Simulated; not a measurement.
# Sr2Mg2F8, a composed functional: a self-consistent calculation at fixed positions

Program: an electronic-structure code (development build), plane waves with its own PAW datasets. The cell is strained, with displaced atoms. It was generated, and needn't be a real material.

## Input

Lengths are in Å, energies in eV and positions fractional. Keys for the starting density, mixing and convergence are left out.

```yaml
crystal:
  lattice:
    - [3.931585, 0.001513, -0.002658]
    - [1.963009, -7.251377, -0.008817]
    - [0.003806, -0.005828, -5.62288]
  atoms:
    - { symbol: Sr, position: [0.33155, 0.332205, 0.944161] }
    - { symbol: Sr, position: [0.627371, 0.670332, 0.46213] }
    - { symbol: Mg, position: [0.915564, 0.171613, 0.419864] }
    - { symbol: Mg, position: [0.108829, 0.844872, 0.942413] }
    - { symbol: F, position: [0.800937, 0.353635, 0.707562] }
    - { symbol: F, position: [0.194741, 0.655016, 0.164983] }
    - { symbol: F, position: [0.025226, 0.914378, 0.580517] }
    - { symbol: F, position: [0.934255, 0.070844, 0.05885] }
    - { symbol: F, position: [0.78482, 0.413153, 0.223645] }
    - { symbol: F, position: [0.213162, 0.601603, 0.709153] }
    - { symbol: F, position: [0.440321, 0.148965, 0.415003] }
    - { symbol: F, position: [0.573177, 0.826109, 0.908146] }
kpoints:
  mp_grid: { grid: [5, 3, 3], shift: [0.0, 0.5, 0.5] }
magnetization:
  spin_polarized: false
scf:
  occupations: { method: gaussian, width: 0.0306 }
  lower_state_search: "off"
hamiltonian:
  pseudopotentials: { kind: paw }
  xc: { exchange: r2scan, correlation: pbesol }
basis:
  ecutwfc: 500
```

## Result

- Free energy: -17494.9890 eV per cell, -1457.9157 eV per atom (its zero depends on the PAW datasets)
- Energy extrapolated to zero smearing: -17494.9890 eV per cell
- Valence electrons: 96
- k-points at the start of the run: 23
- Spin: not polarised

Electrons near each atom are the smooth valence density's integral over a sphere (radii in Å: Sr 1.40, Mg 1.40, F 0.96). The spheres may overlap, only waves up to 11 Å⁻¹ are summed, and the values aren't ionic charges.

| Atom | Electrons |
|---|---|
| Sr 1 | 8.04 |
| Sr 2 | 8.06 |
| Mg 3 | 9.53 |
| Mg 4 | 10.50 |
| F 5 | 6.80 |
| F 6 | 6.81 |
| F 7 | 6.78 |
| F 8 | 6.82 |
| F 9 | 6.80 |
| F 10 | 6.81 |
| F 11 | 6.79 |
| F 12 | 6.81 |

Long-wave Fourier components of the smooth valence density, as its integral over the cell times exp(-iG·r), in electrons:

| h k l | d, Å | Re | Im |
|---|---|---|---|
| 0 1 0 | 7.252 | 1.14 | 1.55 |
| 0 0 1 | 5.623 | 1.57 | 1.38 |
| 0 1 1 | 4.448 | -8.07 | 7.26 |
| 0 1 -1 | 4.439 | 8.65 | 8.37 |
| 1 0 0 | 3.795 | 12.9 | 0.17 |
| 1 1 0 | 3.794 | 22.4 | -0.92 |
| 0 2 0 | 3.626 | -10.8 | 0.40 |
| 1 1 1 | 3.148 | -2.98 | 7.63 |
| 1 0 1 | 3.147 | 7.00 | -10.1 |
| 1 0 -1 | 3.145 | -4.06 | -9.71 |
| 1 1 -1 | 3.142 | 6.33 | 7.60 |
| 1 -1 0 | 3.051 | -4.14 | 1.30 |
| 0 2 1 | 3.050 | -16.3 | 16.5 |
| 1 2 0 | 3.049 | -0.37 | 3.95 |

This state isn't known to be the ground state.
